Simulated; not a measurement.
# YbAl7Fe4, PBE +U: a self-consistent calculation at fixed positions

Program: an electronic-structure code (development build), plane waves with its own PAW datasets. The cell is a crystal's, with a point defect. It was generated, and needn't be a real material.

## Input

Lengths are in Å, energies in eV and positions fractional. Keys for the starting density, mixing and convergence are left out.

```yaml
crystal:
  lattice:
    - [-0.076617, -0.065729, 5.085551]
    - [4.388473, -4.394091, 2.533358]
    - [4.579584, 4.508585, -2.665894]
  atoms:
    - { symbol: Yb, position: [0.993208, 0.999434, 0.972873] }
    - { symbol: Al, position: [0.539501, 0.769483, 0.784545] }
    - { symbol: Al, position: [0.264756, 0.229061, 0.765524] }
    - { symbol: Al, position: [0.512378, 0.220503, 0.198274] }
    - { symbol: Al, position: [0.012891, 0.318474, 0.328265] }
    - { symbol: Al, position: [0.289326, 0.678423, 0.3332] }
    - { symbol: Al, position: [0.988901, 0.627571, 0.661836] }
    - { symbol: Al, position: [0.640416, 0.386012, 0.655616] }
    - { symbol: Fe, position: [0.455697, 0.997439, 0.456712] }
    - { symbol: Fe, position: [0.537614, 0.508804, 0.021307] }
    - { symbol: Fe, position: [0.01279, 0.014898, 0.510725] }
    - { symbol: Fe, position: [0.956431, 0.526929, 0.961202] }
kpoints:
  mp_grid: { grid: [4, 3, 3], shift: [0.5, 0.0, 0.0] }
magnetization:
  spin_polarized: false
scf:
  occupations: { method: fermi_dirac }
hamiltonian:
  pseudopotentials: { kind: paw }
  xc: pbe
  hubbard:
    projectors: all-electron-ortho-atomic
    sites:
      - { species: Fe, l: d, u_eff: 4.14 }
      - { species: Yb, l: f, u_eff: 2.05 }
basis:
  ecutwfc: 420
```

## Result

- Free energy: -35462.9227 eV per cell, -2955.2436 eV per atom (its zero depends on the PAW datasets)
- Energy extrapolated to zero smearing: -35462.7869 eV per cell
- Valence electrons: 109
- k-points at the start of the run: 18
- Spin: not polarised

Electrons near each atom are the smooth valence density's integral over a sphere (radii in Å: Yb 1.40, Al 1.40, Fe 1.40). The spheres may overlap, only waves up to 11 Å⁻¹ are summed, and the values aren't ionic charges.

| Atom | Electrons |
|---|---|
| Yb 1 | 22.09 |
| Al 2 | 2.55 |
| Al 3 | 2.33 |
| Al 4 | 2.16 |
| Al 5 | 2.24 |
| Al 6 | 2.04 |
| Al 7 | 2.23 |
| Al 8 | 2.24 |
| Fe 9 | 15.71 |
| Fe 10 | 15.71 |
| Fe 11 | 15.80 |
| Fe 12 | 16.12 |

Eigenvalues of the Hubbard occupation matrices (for one spin):

- Yb 1 4f: 0.98 0.98 0.98 0.98 0.99 0.99 0.99
- Fe 9 3d: 0.21 0.68 0.81 0.89 0.90
- Fe 10 3d: 0.23 0.70 0.80 0.88 0.89
- Fe 11 3d: 0.26 0.68 0.83 0.86 0.90
- Fe 12 3d: 0.56 0.64 0.78 0.81 0.83

Long-wave Fourier components of the smooth valence density, as its integral over the cell times exp(-iG·r), in electrons:

| h k l | d, Å | Re | Im |
|---|---|---|---|
| 0 0 1 | 6.372 | 18.4 | 4.34 |
| 0 1 0 | 6.213 | 17.8 | 0.35 |
| 0 1 1 | 4.481 | -33.8 | 2.36 |
| 1 0 -1 | 4.478 | 19.4 | 0.28 |
| 1 1 -1 | 4.454 | 17.4 | 1.49 |
| 0 1 -1 | 4.416 | -30.2 | 5.31 |
| 1 1 0 | 4.367 | 18.4 | -11.0 |
| 1 0 0 | 4.358 | 18.7 | 1.76 |
| 1 0 -2 | 3.222 | 16.0 | -4.07 |
| 1 1 -2 | 3.200 | 17.1 | 2.01 |
| 0 0 2 | 3.186 | 56.8 | 12.7 |
| 1 -1 -1 | 3.144 | 16.8 | -7.21 |
| 1 2 -1 | 3.120 | 16.2 | -0.45 |
| 0 2 0 | 3.107 | 60.2 | -7.18 |

This state isn't known to be the ground state.
